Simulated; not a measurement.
# Ag2Gd2, r2SCAN +U: a self-consistent calculation at fixed positions

Program: an electronic-structure code (development build), plane waves with its own PAW datasets. The cell matches entry 1509360 of the Crystallography Open Database, at 1.025 times its volume per atom.

## Input

Lengths are in Å, energies in eV and positions fractional. Keys for the starting density, mixing and convergence are left out.

```yaml
crystal:
  lattice:
    - [3.67060823, 0.0, 0.0]
    - [0.0, 7.34121645, 0.0]
    - [0.0, 0.0, 3.67060823]
  atoms:
    - { symbol: Ag, position: [0.0, 0.0, 0.0] }
    - { symbol: Ag, position: [0.0, 0.5, 0.0] }
    - { symbol: Gd, position: [0.5, 0.25, 0.5] }
    - { symbol: Gd, position: [0.5, 0.75, 0.5] }
kpoints:
  mp_grid: { grid: [5, 3, 5], shift: [0.0, 0.0, 0.0] }
magnetization:
  spin_polarized: true
scf:
  occupations: { method: fermi_dirac }
hamiltonian:
  pseudopotentials: { kind: paw }
  xc: r2scan
  hubbard:
    projectors: all-electron-ortho-atomic
    sites: [{ species: Gd, l: f, u_eff: 2.64 }]
basis:
  ecutwfc: 500
```

## Result

- Free energy: -33901.2967 eV per cell, -8475.3242 eV per atom (its zero depends on the PAW datasets)
- Energy extrapolated to zero smearing: -33901.2341 eV per cell
- Valence electrons: 74
- k-points at the start of the run: 12
- Spin: collinear
- Total spin moment of the cell: about 15.2 μB

Electrons near each atom are the smooth valence density's integral over a sphere (radii in Å: Ag 1.40, Gd 1.40). The spheres may overlap, only waves up to 11 Å⁻¹ are summed, and the values aren't ionic charges. The spin moments are the program's own, from other spheres that don't overlap.

| Atom | Electrons | Spin moment, μB |
|---|---|---|
| Ag 1 | 18.14 | 0.03 |
| Ag 2 | 18.14 | 0.03 |
| Gd 3 | 15.63 | 7.26 |
| Gd 4 | 15.63 | 7.26 |

Long-wave Fourier components of the smooth valence density, as its integral over the cell times exp(-iG·r), in electrons:

| h k l | d, Å | Re | Im |
|---|---|---|---|
| 0 0 1 | 3.671 | 4.67 | 0.00 |
| 1 0 0 | 3.671 | 4.67 | 0.00 |
| 0 2 0 | 3.671 | 4.69 | 0.00 |
| 1 0 1 | 2.595 | 40.4 | 0.00 |
| 1 0 -1 | 2.595 | 40.4 | 0.00 |
| 0 2 1 | 2.595 | 40.4 | 0.00 |
| 0 2 -1 | 2.595 | 40.4 | 0.00 |
| 1 2 0 | 2.595 | 40.4 | 0.00 |
| 1 -2 0 | 2.595 | 40.4 | 0.00 |
| 1 2 1 | 2.119 | 3.54 | 0.00 |
| 1 2 -1 | 2.119 | 3.54 | 0.00 |
| 1 -2 1 | 2.119 | 3.54 | 0.00 |
| 1 -2 -1 | 2.119 | 3.54 | 0.00 |
| 0 0 2 | 1.835 | 25.9 | 0.00 |

This state isn't known to be the ground state.
